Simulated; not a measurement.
# Ba2Ti2F6, r2SCAN: a self-consistent calculation at fixed positions

Program: an electronic-structure code (development build), plane waves with its own PAW datasets. The cell is a known structure type with other elements put in, at an estimated volume. It was generated, and needn't be a real material.

## Input

Lengths are in Å, energies in eV and positions fractional. Keys for the starting density, mixing and convergence are left out.

```yaml
crystal:
  lattice:
    - [4.16487191, 0.01178256, 4.15302728]
    - [0.01181359, 4.15303729, 0.0]
    - [4.14124472, -0.01178256, -4.15302728]
  atoms:
    - { symbol: Ba, position: [0.0, 0.0, 0.0] }
    - { symbol: Ba, position: [0.5, 0.0, 0.5] }
    - { symbol: Ti, position: [0.4845, 0.4845, 0.0] }
    - { symbol: Ti, position: [0.9845, 0.4845, 0.5] }
    - { symbol: F, position: [0.26305, 0.5086, 0.24555] }
    - { symbol: F, position: [0.76305, 0.5086, 0.74555] }
    - { symbol: F, position: [0.26305, 0.5086, 0.75445] }
    - { symbol: F, position: [0.76305, 0.5086, 0.25445] }
    - { symbol: F, position: [0.0086, 0.0175, 0.5] }
    - { symbol: F, position: [0.5086, 0.0175, 0.0] }
kpoints:
  mp_grid: { grid: [3, 4, 3], shift: [0.5, 0.5, 0.0] }
magnetization:
  spin_polarized: true
scf:
  occupations: { method: fermi_dirac }
hamiltonian:
  pseudopotentials: { kind: paw }
  xc: r2scan
basis:
  ecutwfc: 500
```

## Result

- Free energy: -21807.1764 eV per cell, -2180.7176 eV per atom (its zero depends on the PAW datasets)
- Energy extrapolated to zero smearing: -21807.0926 eV per cell
- Valence electrons: 86
- k-points at the start of the run: 12
- Spin: collinear
- Total spin moment of the cell: about 5.4 μB

Electrons near each atom are the smooth valence density's integral over a sphere (radii in Å: Ba 1.40, Ti 1.40, F 0.96). The spheres may overlap, only waves up to 11 Å⁻¹ are summed, and the values aren't ionic charges. The spin moments are the program's own, from other spheres that don't overlap.

| Atom | Electrons | Spin moment, μB |
|---|---|---|
| Ba 1 | 7.42 | 0.10 |
| Ba 2 | 7.42 | 0.10 |
| Ti 3 | 11.66 | 1.41 |
| Ti 4 | 11.66 | 1.41 |
| F 5 | 6.79 | 0.04 |
| F 6 | 6.79 | 0.04 |
| F 7 | 6.79 | 0.04 |
| F 8 | 6.79 | 0.04 |
| F 9 | 6.79 | 0.05 |
| F 10 | 6.79 | 0.05 |

Long-wave Fourier components of the smooth valence density, as its integral over the cell times exp(-iG·r), in electrons:

| h k l | d, Å | Re | Im |
|---|---|---|---|
| 1 0 1 | 4.153 | -19.7 | -1.80 |
| 1 0 -1 | 4.153 | -19.7 | -1.80 |
| 0 1 0 | 4.153 | -19.7 | -1.80 |
| 2 0 0 | 2.941 | 10.4 | 5.26 |
| 1 1 1 | 2.941 | 10.4 | 5.26 |
| 1 1 -1 | 2.941 | 10.4 | 5.26 |
| 0 0 2 | 2.933 | 10.5 | 0.00 |
| 1 -1 1 | 2.933 | 10.5 | 0.00 |
| 1 -1 -1 | 2.933 | 10.5 | 0.00 |
| 2 1 0 | 2.405 | 20.1 | -9.82 |
| 0 1 2 | 2.396 | 20.1 | -3.30 |
| 0 1 -2 | 2.396 | 20.1 | -3.30 |
| 2 -1 0 | 2.396 | 20.1 | -3.30 |
| 2 0 2 | 2.076 | 37.3 | -1.62 |

This state isn't known to be the ground state.
